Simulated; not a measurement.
# O6Rb2Eu4B2, a composed functional: a self-consistent calculation at fixed positions

Program: an electronic-structure code (development build), plane waves with its own PAW datasets. The cell is a known structure type with other elements put in, at an estimated volume. It was generated, and needn't be a real material.

## Input

Lengths are in Å, energies in eV and positions fractional. Keys for the starting density, mixing and convergence are left out.

```yaml
crystal:
  lattice:
    - [6.568057, 0.0, 0.0]
    - [0.0, 6.082922, 0.0]
    - [0.0, 0.0, 5.94263]
  atoms:
    - { symbol: O, position: [0.25, 0.9589, 0.6551] }
    - { symbol: O, position: [0.25, 0.5411, 0.6551] }
    - { symbol: O, position: [0.75, 0.0411, 0.3449] }
    - { symbol: O, position: [0.75, 0.4589, 0.3449] }
    - { symbol: Rb, position: [0.75, 0.75, 0.887] }
    - { symbol: Rb, position: [0.25, 0.25, 0.113] }
    - { symbol: O, position: [0.25, 0.75, 0.034] }
    - { symbol: O, position: [0.75, 0.25, 0.966] }
    - { symbol: Eu, position: [0.4818, 0.75, 0.3632] }
    - { symbol: Eu, position: [0.0182, 0.75, 0.3632] }
    - { symbol: Eu, position: [0.9818, 0.25, 0.6368] }
    - { symbol: Eu, position: [0.5182, 0.25, 0.6368] }
    - { symbol: B, position: [0.25, 0.75, 0.787] }
    - { symbol: B, position: [0.75, 0.25, 0.213] }
kpoints:
  mp_grid: { grid: [3, 3, 3], shift: [0.0, 0.0, 0.0] }
magnetization:
  spin_polarized: false
scf:
  occupations: { method: fermi_dirac }
  lower_state_search: "off"
hamiltonian:
  pseudopotentials: { kind: paw }
  xc: { exchange: b88, correlation: pbe }
basis:
  ecutwfc: 420
```

## Result

- Free energy: -45447.5639 eV per cell, -3246.2546 eV per atom (its zero depends on the PAW datasets)
- Energy extrapolated to zero smearing: -45446.0415 eV per cell
- Valence electrons: 128
- k-points at the start of the run: 8
- Spin: not polarised

Electrons near each atom are the smooth valence density's integral over a sphere (radii in Å: O 0.95, Rb 1.40, Eu 1.40, B 1.15). The spheres may overlap, only waves up to 11 Å⁻¹ are summed, and the values aren't ionic charges.

| Atom | Electrons |
|---|---|
| O 1 | 5.75 |
| O 2 | 5.75 |
| O 3 | 5.75 |
| O 4 | 5.75 |
| Rb 5 | 7.54 |
| Rb 6 | 7.54 |
| O 7 | 5.75 |
| O 8 | 5.75 |
| Eu 9 | 14.96 |
| Eu 10 | 14.96 |
| Eu 11 | 14.96 |
| Eu 12 | 14.96 |
| B 13 | 4.18 |
| B 14 | 4.18 |

Long-wave Fourier components of the smooth valence density, as its integral over the cell times exp(-iG·r), in electrons:

| h k l | d, Å | Re | Im |
|---|---|---|---|
| 0 0 1 | 5.943 | -27.3 | 0.00 |
| 1 1 0 | 4.463 | 13.7 | 0.00 |
| 1 -1 0 | 4.463 | -13.7 | 0.00 |
| 1 0 1 | 4.407 | 6.63 | 0.00 |
| 1 0 -1 | 4.407 | -6.63 | 0.00 |
| 0 1 1 | 4.251 | 24.2 | 0.00 |
| 0 1 -1 | 4.251 | -24.2 | 0.00 |
| 1 1 1 | 3.569 | -3.40 | 0.00 |
| 1 1 -1 | 3.569 | -3.40 | 0.00 |
| 1 -1 1 | 3.569 | 3.40 | 0.00 |
| 1 -1 -1 | 3.569 | 3.40 | 0.00 |
| 2 0 0 | 3.284 | 0.39 | 0.00 |
| 0 2 0 | 3.042 | -43.5 | 0.00 |
| 0 0 2 | 2.971 | -4.79 | 0.00 |

This state isn't known to be the ground state.
